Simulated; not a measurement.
# Sc2Cu2, PBE: a self-consistent calculation at fixed positions

Program: an electronic-structure code (development build), plane waves with its own PAW datasets. The cell is strained, with displaced atoms. It was generated, and needn't be a real material.

## Input

Lengths are in Å, energies in eV and positions fractional. Keys for the starting density, mixing and convergence are left out.

```yaml
crystal:
  lattice:
    - [6.681055, -0.000529, -0.000429]
    - [-0.000265, 3.340555, 0.001311]
    - [-0.000214, 0.001311, 3.339331]
  atoms:
    - { symbol: Sc, position: [0.259958, 0.524693, 0.487313] }
    - { symbol: Sc, position: [0.749269, 0.552309, 0.476144] }
    - { symbol: Cu, position: [0.987356, 0.972451, 0.037135] }
    - { symbol: Cu, position: [0.531672, 0.958332, 0.971914] }
kpoints:
  mp_grid: { grid: [3, 5, 5], shift: [0.5, 0.0, 0.0] }
magnetization:
  spin_polarized: false
scf:
  occupations: { method: fermi_dirac, width: 0.1221 }
  lower_state_search: "off"
hamiltonian:
  pseudopotentials: { kind: paw }
  xc: pbe
basis:
  ecutwfc: 420
```

## Result

- Free energy: -17522.8200 eV per cell, -4380.7050 eV per atom (its zero depends on the PAW datasets)
- Energy extrapolated to zero smearing: -17522.7510 eV per cell
- Valence electrons: 60
- k-points at the start of the run: 38
- Spin: not polarised

Electrons near each atom are the smooth valence density's integral over a sphere (radii in Å: Sc 1.40, Cu 1.40). The spheres may overlap, only waves up to 11 Å⁻¹ are summed, and the values aren't ionic charges.

| Atom | Electrons |
|---|---|
| Sc 1 | 9.41 |
| Sc 2 | 9.57 |
| Cu 3 | 18.45 |
| Cu 4 | 18.51 |

Long-wave Fourier components of the smooth valence density, as its integral over the cell times exp(-iG·r), in electrons:

| h k l | d, Å | Re | Im |
|---|---|---|---|
| 1 0 0 | 6.681 | -0.34 | 5.00 |
| 0 1 0 | 3.341 | 16.5 | 9.92 |
| 2 0 0 | 3.341 | 15.5 | -2.72 |
| 0 0 1 | 3.339 | 16.3 | -2.44 |
| 1 -1 0 | 2.988 | 2.94 | 5.40 |
| 1 1 0 | 2.988 | -1.08 | 2.86 |
| 1 0 -1 | 2.987 | 0.28 | 9.81 |
| 1 0 1 | 2.987 | 0.69 | -1.88 |
| 0 1 1 | 2.363 | 34.1 | 3.39 |
| 2 -1 0 | 2.362 | 32.5 | -6.21 |
| 2 1 0 | 2.362 | 34.2 | -0.50 |
| 2 0 -1 | 2.362 | 32.3 | -3.76 |
| 2 0 1 | 2.361 | 35.0 | -3.18 |
| 0 1 -1 | 2.361 | 33.6 | 2.69 |

This state isn't known to be the ground state.
